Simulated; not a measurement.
# H8Na2Ga2, r2SCAN: a self-consistent calculation at fixed positions

Program: an electronic-structure code (development build), plane waves with its own PAW datasets. The cell is a slab in vacuum. It was generated, and needn't be a real material.

## Input

Lengths are in Å, energies in eV and positions fractional. Keys for the starting density, mixing and convergence are left out.

```yaml
crystal:
  lattice:
    - [6.424652, 0.0, 0.0]
    - [3.361571, 7.8923, 0.0]
    - [0.0, 0.0, 13.598511]
  atoms:
    - { symbol: H, position: [0.022078, 0.668575, 0.100442] }
    - { symbol: H, position: [0.721519, 0.227881, 0.040872] }
    - { symbol: H, position: [0.798897, 0.061872, 0.223534] }
    - { symbol: H, position: [0.570199, 0.609753, 0.16534] }
    - { symbol: H, position: [0.958148, 0.40028, 0.202933] }
    - { symbol: H, position: [0.554439, 0.981587, 0.092877] }
    - { symbol: H, position: [0.408217, 0.294338, 0.173797] }
    - { symbol: H, position: [0.212757, 0.872117, 0.058374] }
    - { symbol: Na, position: [0.619172, 0.744708, 0.013205] }
    - { symbol: Na, position: [0.132558, 0.125641, 0.12716] }
    - { symbol: Ga, position: [0.135391, 0.735886, 0.017896] }
    - { symbol: Ga, position: [0.62157, 0.124295, 0.135263] }
kpoints:
  mp_grid: { grid: [3, 3, 1], shift: [0.0, 0.5, 0.0] }
magnetization:
  spin_polarized: false
scf:
  occupations: { method: fermi_dirac, width: 0.0101 }
  lower_state_search: "off"
hamiltonian:
  pseudopotentials: { kind: paw }
  xc: r2scan
basis:
  ecutwfc: 500
```

## Result

- Free energy: -10678.6821 eV per cell, -889.8902 eV per atom (its zero depends on the PAW datasets)
- Energy extrapolated to zero smearing: -10678.6810 eV per cell
- Valence electrons: 52
- k-points at the start of the run: 5
- Spin: not polarised

Electrons near each atom are the smooth valence density's integral over a sphere (radii in Å: H 0.66, Na 1.40, Ga 1.40). The spheres may overlap, only waves up to 11 Å⁻¹ are summed, and the values aren't ionic charges.

| Atom | Electrons |
|---|---|
| H 1 | 0.66 |
| H 2 | 0.61 |
| H 3 | 0.66 |
| H 4 | 0.48 |
| H 5 | 0.46 |
| H 6 | 0.71 |
| H 7 | 0.63 |
| H 8 | 0.70 |
| Na 9 | 8.15 |
| Na 10 | 8.16 |
| Ga 11 | 12.08 |
| Ga 12 | 12.39 |

Long-wave Fourier components of the smooth valence density, as the integral over the cell of the density times exp(-iG·r), in electrons:

| h k l | d, Å | Re | Im |
|---|---|---|---|
| 0 0 1 | 13.598 | 40.6 | -23.6 |
| 0 1 0 | 7.892 | 13.4 | 5.27 |
| 0 1 1 | 6.826 | -0.17 | 0.34 |
| 0 1 -1 | 6.826 | 17.9 | 20.3 |
| 0 0 2 | 6.799 | 17.2 | -29.4 |
| 1 1 0 | 5.989 | 2.83 | 7.17 |
| 1 0 0 | 5.911 | -1.56 | 0.17 |
| 1 1 1 | 5.481 | 6.82 | 5.20 |
| 1 1 -1 | 5.481 | -1.04 | 4.86 |
| 1 0 1 | 5.421 | 1.98 | 0.71 |
| 1 0 -1 | 5.421 | -2.86 | -3.95 |
| 0 1 2 | 5.151 | -10.5 | 7.45 |
| 0 1 -2 | 5.151 | 8.18 | 33.6 |
| 0 0 3 | 4.533 | 0.59 | -18.3 |

This state isn't known to be the ground state.
